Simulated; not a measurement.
# Si2Ru2Er, PBE: a self-consistent calculation at fixed positions

Program: an electronic-structure code (development build), plane waves with its own PAW datasets. The cell is disordered. It was generated, and needn't be a real material.

## Input

Lengths are in Å, energies in eV and positions fractional. Keys for the starting density, mixing and convergence are left out.

```yaml
crystal:
  lattice:
    - [4.970167, -0.221498, 0.265792]
    - [0.486355, 3.541832, 0.308913]
    - [0.319326, -0.518993, 4.691569]
  atoms:
    - { symbol: Si, position: [0.020279, 0.382817, 0.30003] }
    - { symbol: Si, position: [0.54454, 0.388905, 0.76572] }
    - { symbol: Ru, position: [0.349846, 0.960102, 0.030944] }
    - { symbol: Ru, position: [0.551896, 0.45882, 0.293213] }
    - { symbol: Er, position: [0.91, 0.813843, 0.793057] }
kpoints:
  mp_grid: { grid: [4, 5, 4], shift: [0.5, 0.5, 0.0] }
magnetization:
  spin_polarized: false
scf:
  occupations: { method: fermi_dirac }
  lower_state_search: "off"
hamiltonian:
  pseudopotentials: { kind: paw }
  xc: pbe
basis:
  ecutwfc: 420
```

## Result

- Free energy: -25114.4554 eV per cell, -5022.8911 eV per atom (its zero depends on the PAW datasets)
- Energy extrapolated to zero smearing: -25114.1858 eV per cell
- Valence electrons: 62
- k-points at the start of the run: 40
- Spin: not polarised

Electrons near each atom are the smooth valence density's integral over a sphere (radii in Å: Si 1.40, Ru 1.40, Er 1.40). The spheres may overlap, only waves up to 11 Å⁻¹ are summed, and the values aren't ionic charges.

| Atom | Electrons |
|---|---|
| Si 1 | 3.60 |
| Si 2 | 4.23 |
| Ru 3 | 15.72 |
| Ru 4 | 15.53 |
| Er 5 | 20.35 |

Long-wave Fourier components of the smooth valence density, as its integral over the cell times exp(-iG·r), in electrons:

| h k l | d, Å | Re | Im |
|---|---|---|---|
| 1 0 0 | 4.919 | -4.57 | 3.88 |
| 0 0 1 | 4.692 | 13.5 | 2.72 |
| 1 0 1 | 3.634 | -7.94 | 14.1 |
| 0 1 0 | 3.571 | 3.90 | 12.6 |
| 1 0 -1 | 3.198 | 6.39 | -27.0 |
| 1 1 0 | 3.035 | 3.74 | 4.44 |
| 0 1 -1 | 2.878 | 27.3 | -5.67 |
| 0 1 1 | 2.806 | -1.53 | 18.2 |
| 1 -1 0 | 2.763 | 11.8 | -18.6 |
| 1 1 1 | 2.616 | -20.8 | -12.4 |
| 1 1 -1 | 2.486 | 9.11 | 4.54 |
| 1 -1 1 | 2.482 | -2.26 | -0.43 |
| 2 0 0 | 2.459 | 9.91 | 13.6 |
| 0 0 2 | 2.346 | -10.4 | 7.47 |

This state isn't known to be the ground state.
